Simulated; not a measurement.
# Ga, PBE: a self-consistent calculation at fixed positions

Program: an electronic-structure code (development build), plane waves with its own PAW datasets. The system is an isolated atom, molecule or cluster in a periodic box.

## Input

Lengths are in Å, energies in eV and positions fractional. Keys for the starting density, mixing and convergence are left out.

```yaml
crystal:
  lattice:
    - [7.311319, 0.0, 0.0]
    - [0.0, 7.311319, 0.0]
    - [0.0, 0.0, 7.311319]
  atoms:
    - { symbol: Ga, position: [0.5, 0.5, 0.5], spin: 1.0 }
kpoints:
  mp_grid: { grid: [1, 1, 1], shift: [0.0, 0.0, 0.0] }
magnetization:
  spin_polarized: true
scf:
  occupations: { method: gaussian, width: 0.0652 }
hamiltonian:
  pseudopotentials: { kind: paw }
  xc: pbe
basis:
  ecutwfc: 420
```

## Result

- Free energy: -3780.3317 eV per cell, -3780.3317 eV per atom (its zero depends on the PAW datasets)
- Energy extrapolated to zero smearing: -3780.3315 eV per cell
- Valence electrons: 13
- k-points at the start of the run: 1 (the crystal's symmetry wasn't imposed)
- Spin: collinear
- Total spin moment of the cell: about 1.0 μB

Electrons near each atom are the smooth valence density's integral over a sphere (radii in Å: Ga 1.40). The spheres may overlap, only waves up to 11 Å⁻¹ are summed, and the values aren't ionic charges. The spin moments are the program's own, from other spheres that don't overlap.

| Atom | Electrons | Spin moment, μB |
|---|---|---|
| Ga 1 | 11.49 | 0.97 |

Long-wave Fourier components of the smooth valence density, as its integral over the cell times exp(-iG·r), in electrons:

| h k l | d, Å | Re | Im |
|---|---|---|---|
| 0 0 1 | 7.311 | -12.0 | 0.00 |
| 0 1 0 | 7.311 | -12.0 | 0.00 |
| 1 0 0 | 7.311 | -12.0 | 0.00 |
| 0 1 1 | 5.170 | 11.0 | 0.00 |
| 0 1 -1 | 5.170 | 11.3 | 0.00 |
| 1 0 1 | 5.170 | 11.0 | 0.00 |
| 1 0 -1 | 5.170 | 11.3 | 0.00 |
| 1 1 0 | 5.170 | 11.0 | 0.00 |
| 1 -1 0 | 5.170 | 11.3 | 0.00 |
| 1 1 1 | 4.221 | -10.1 | 0.00 |
| 1 1 -1 | 4.221 | -10.6 | 0.00 |
| 1 -1 1 | 4.221 | -10.6 | 0.00 |
| 1 -1 -1 | 4.221 | -10.6 | 0.00 |
| 0 0 2 | 3.656 | 9.90 | 0.00 |

This state isn't known to be the ground state.
